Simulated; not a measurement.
# SbNi2Ir3O6, r2SCAN: a self-consistent calculation at fixed positions

Program: an electronic-structure code (development build), plane waves with its own PAW datasets. The cell is a known structure type with other elements put in, at an estimated volume. It was generated, and needn't be a real material.

## Input

Lengths are in Å, energies in eV and positions fractional. Keys for the starting density, mixing and convergence are left out.

```yaml
crystal:
  lattice:
    - [2.659207, 4.601226, 0.0]
    - [2.659207, -4.601226, 0.0]
    - [1.783733, 0.0, -4.983135]
  atoms:
    - { symbol: Sb, position: [0.0, 0.0, 0.0] }
    - { symbol: Ni, position: [0.3337, 0.6663, 0.0] }
    - { symbol: Ni, position: [0.6663, 0.3337, 0.0] }
    - { symbol: Ir, position: [0.164, 0.836, 0.5] }
    - { symbol: Ir, position: [0.836, 0.164, 0.5] }
    - { symbol: Ir, position: [0.5, 0.5, 0.5] }
    - { symbol: O, position: [0.7632, 0.7632, 0.771] }
    - { symbol: O, position: [0.2368, 0.2368, 0.229] }
    - { symbol: O, position: [0.4083, 0.0873, 0.7717] }
    - { symbol: O, position: [0.9127, 0.5917, 0.2283] }
    - { symbol: O, position: [0.5917, 0.9127, 0.2283] }
    - { symbol: O, position: [0.0873, 0.4083, 0.7717] }
kpoints:
  mp_grid: { grid: [4, 4, 4], shift: [0.5, 0.5, 0.5] }
magnetization:
  spin_polarized: false
scf:
  occupations: { method: fermi_dirac }
  lower_state_search: "off"
hamiltonian:
  pseudopotentials: { kind: paw }
  xc: r2scan
basis:
  ecutwfc: 500
```

## Result

- Free energy: -57428.0518 eV per cell, -4785.6710 eV per atom (its zero depends on the PAW datasets)
- Energy extrapolated to zero smearing: -57427.9296 eV per cell
- Valence electrons: 138
- k-points at the start of the run: 20
- Spin: not polarised

Electrons near each atom are the smooth valence density's integral over a sphere (radii in Å: Sb 1.40, Ni 1.38, Ir 1.40, O 0.95). The spheres may overlap, only waves up to 11 Å⁻¹ are summed, and the values aren't ionic charges.

| Atom | Electrons |
|---|---|
| Sb 1 | 13.75 |
| Ni 2 | 17.75 |
| Ni 3 | 17.75 |
| Ir 4 | 15.97 |
| Ir 5 | 15.97 |
| Ir 6 | 16.02 |
| O 7 | 5.77 |
| O 8 | 5.77 |
| O 9 | 5.76 |
| O 10 | 5.76 |
| O 11 | 5.76 |
| O 12 | 5.76 |

Long-wave Fourier components of the smooth valence density, as its integral over the cell times exp(-iG·r), in electrons:

| h k l | d, Å | Re | Im |
|---|---|---|---|
| 0 0 1 | 4.983 | 6.89 | 0.00 |
| 1 -1 0 | 4.601 | -1.99 | 0.00 |
| 0 1 0 | 4.398 | -3.12 | 0.00 |
| 1 0 0 | 4.398 | -3.12 | 0.00 |
| 0 1 1 | 3.924 | -4.22 | 0.00 |
| 1 0 1 | 3.924 | -4.22 | 0.00 |
| 1 -1 1 | 3.381 | -5.22 | 0.00 |
| 1 -1 -1 | 3.381 | -5.22 | 0.00 |
| 0 1 -1 | 2.899 | -5.72 | 0.00 |
| 1 0 -1 | 2.899 | -5.72 | 0.00 |
| 1 1 1 | 2.619 | 3.44 | 0.00 |
| 1 -2 0 | 2.616 | 7.84 | 0.00 |
| 2 -1 0 | 2.616 | 7.84 | 0.00 |
| 0 1 2 | 2.510 | -5.25 | 0.00 |

This state isn't known to be the ground state.
